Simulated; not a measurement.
# GeAg2S4Sr, Hartree-Fock: a self-consistent calculation at fixed positions

Program: an electronic-structure code (development build), plane waves with its own PAW datasets. The cell is a known structure type with other elements put in, at an estimated volume. It was generated, and needn't be a real material.

## Input

Lengths are in Å, energies in eV and positions fractional. Keys for the starting density, mixing and convergence are left out.

```yaml
crystal:
  lattice:
    - [-3.392864, 3.392864, 3.983683]
    - [3.392864, -3.392864, 3.983683]
    - [3.392864, 3.392864, -3.983683]
  atoms:
    - { symbol: Ge, position: [0.5, 0.5, 0.0] }
    - { symbol: Ag, position: [0.75, 0.25, 0.5] }
    - { symbol: Ag, position: [0.25, 0.75, 0.5] }
    - { symbol: S, position: [0.5323, 0.5323, 0.3766] }
    - { symbol: S, position: [0.4677, 0.8443, 0.0] }
    - { symbol: S, position: [0.1557, 0.1557, 0.6234] }
    - { symbol: S, position: [0.8443, 0.4677, 0.0] }
    - { symbol: Sr, position: [0.0, 0.0, 0.0] }
kpoints:
  mp_grid: { grid: [2, 2, 3], shift: [0, 0, 0] }
magnetization:
  spin_polarized: false
scf:
  occupations: { method: fermi_dirac }
hamiltonian:
  pseudopotentials: { kind: paw }
  xc: hf
basis:
  ecutwfc: 420
```

## Result

The hybrid ran on the mesh above. Its free energy and density were then corrected to a 4×4×4 mesh, by adding the change that a PBE run showed between the two meshes.

- Free energy: -26385.9278 eV per cell, -3298.2410 eV per atom (its zero depends on the PAW datasets)
- Valence electrons: 86
- k-points at the start of the run: 6
- Spin: not polarised

Electrons near each atom are the smooth valence density's integral over a sphere (radii in Å: Ge 1.40, Ag 1.40, S 1.32, Sr 1.40). The spheres may overlap, only waves up to 11 Å⁻¹ are summed, and the values aren't ionic charges.

| Atom | Electrons |
|---|---|
| Ge 1 | 13.39 |
| Ag 2 | 18.07 |
| Ag 3 | 18.07 |
| S 4 | 5.52 |
| S 5 | 5.52 |
| S 6 | 5.52 |
| S 7 | 5.52 |
| Sr 8 | 7.86 |

Long-wave Fourier components of the smooth valence density, as its integral over the cell times exp(-iG·r), in electrons:

| h k l | d, Å | Re | Im |
|---|---|---|---|
| 1 0 -1 | 5.166 | -8.67 | 0.00 |
| 0 1 0 | 5.166 | -8.67 | 0.00 |
| 0 1 -1 | 5.166 | -8.67 | 0.00 |
| 1 0 0 | 5.166 | -8.67 | 0.00 |
| 1 -1 0 | 4.798 | -11.1 | 0.00 |
| 0 0 1 | 4.798 | -11.1 | 0.00 |
| 1 1 -1 | 3.984 | -18.8 | 0.00 |
| 1 -1 1 | 3.393 | 33.6 | 0.00 |
| 1 -1 -1 | 3.393 | 33.6 | 0.00 |
| 0 2 -1 | 3.065 | 39.6 | 8.87 |
| 1 1 0 | 3.065 | 39.6 | -8.87 |
| 1 1 -2 | 3.065 | 39.6 | -8.86 |
| 2 0 -1 | 3.065 | 39.6 | 8.87 |
| 0 1 1 | 2.836 | -3.48 | 5.36 |

This state isn't known to be the ground state.
